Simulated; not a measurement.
# F8Li4Cs4, r2SCAN: a self-consistent calculation at fixed positions

Program: an electronic-structure code (development build), plane waves with its own PAW datasets. The cell matches entry 4343820 of the Crystallography Open Database, at 0.977 times its volume per atom.

## Input

Lengths are in Å, energies in eV and positions fractional. Keys for the starting density, mixing and convergence are left out.

```yaml
crystal:
  lattice:
    - [2.98152324, 5.77453086, 0.0]
    - [2.98152324, -5.77453086, 0.0]
    - [0.11473655, 0.0, -8.11527961]
  atoms:
    - { symbol: F, position: [0.663, 0.337, 0.75] }
    - { symbol: F, position: [0.337, 0.663, 0.25] }
    - { symbol: Li, position: [0.459, 0.041, 0.638] }
    - { symbol: Li, position: [0.959, 0.541, 0.862] }
    - { symbol: Li, position: [0.541, 0.959, 0.362] }
    - { symbol: Li, position: [0.041, 0.459, 0.138] }
    - { symbol: Cs, position: [0.6617, 0.8439, 0.9275] }
    - { symbol: Cs, position: [0.1561, 0.3383, 0.5725] }
    - { symbol: Cs, position: [0.3383, 0.1561, 0.0725] }
    - { symbol: Cs, position: [0.8439, 0.6617, 0.4275] }
    - { symbol: F, position: [0.151, 0.849, 0.75] }
    - { symbol: F, position: [0.849, 0.151, 0.25] }
    - { symbol: F, position: [0.601, 0.887, 0.577] }
    - { symbol: F, position: [0.113, 0.399, 0.923] }
    - { symbol: F, position: [0.399, 0.113, 0.423] }
    - { symbol: F, position: [0.887, 0.601, 0.077] }
kpoints:
  mp_grid: { grid: [4, 4, 3], shift: [0.0, 0.0, 0.0] }
magnetization:
  spin_polarized: false
scf:
  occupations: { method: fermi_dirac, width: 0.0605 }
  lower_state_search: "off"
hamiltonian:
  pseudopotentials: { kind: paw }
  xc: r2scan
basis:
  ecutwfc: 500
```

## Result

- Free energy: -30067.2521 eV per cell, -1879.2033 eV per atom (its zero depends on the PAW datasets)
- Energy extrapolated to zero smearing: -30067.2521 eV per cell
- Valence electrons: 104
- k-points at the start of the run: 17
- Spin: not polarised

Electrons near each atom are the smooth valence density's integral over a sphere (radii in Å: F 0.96, Li 1.40, Cs 1.40). The spheres may overlap, only waves up to 11 Å⁻¹ are summed, and the values aren't ionic charges.

| Atom | Electrons |
|---|---|
| F 1 | 6.74 |
| F 2 | 6.74 |
| Li 3 | 4.37 |
| Li 4 | 4.37 |
| Li 5 | 4.37 |
| Li 6 | 4.37 |
| Cs 7 | 6.70 |
| Cs 8 | 6.70 |
| Cs 9 | 6.70 |
| Cs 10 | 6.70 |
| F 11 | 6.73 |
| F 12 | 6.73 |
| F 13 | 6.76 |
| F 14 | 6.76 |
| F 15 | 6.76 |
| F 16 | 6.76 |

Long-wave Fourier components of the smooth valence density, as its integral over the cell times exp(-iG·r), in electrons:

| h k l | d, Å | Re | Im |
|---|---|---|---|
| 1 -1 0 | 5.774 | -14.5 | 0.00 |
| 0 1 0 | 5.298 | 0.58 | 0.00 |
| 1 0 0 | 5.298 | 0.58 | 0.00 |
| 1 -1 1 | 4.705 | 6.81 | 0.00 |
| 1 -1 -1 | 4.705 | -6.81 | 0.00 |
| 0 1 1 | 4.462 | -13.0 | 0.00 |
| 1 0 1 | 4.462 | 13.0 | 0.00 |
| 0 1 -1 | 4.411 | -13.6 | 0.00 |
| 1 0 -1 | 4.411 | 13.6 | 0.00 |
| 0 0 2 | 4.058 | -0.73 | 0.00 |
| 1 -1 2 | 3.320 | 11.0 | 0.00 |
| 1 -1 -2 | 3.320 | 11.0 | 0.00 |
| 0 1 2 | 3.241 | -0.12 | 0.00 |
| 1 0 2 | 3.241 | -0.12 | 0.00 |

This state isn't known to be the ground state.
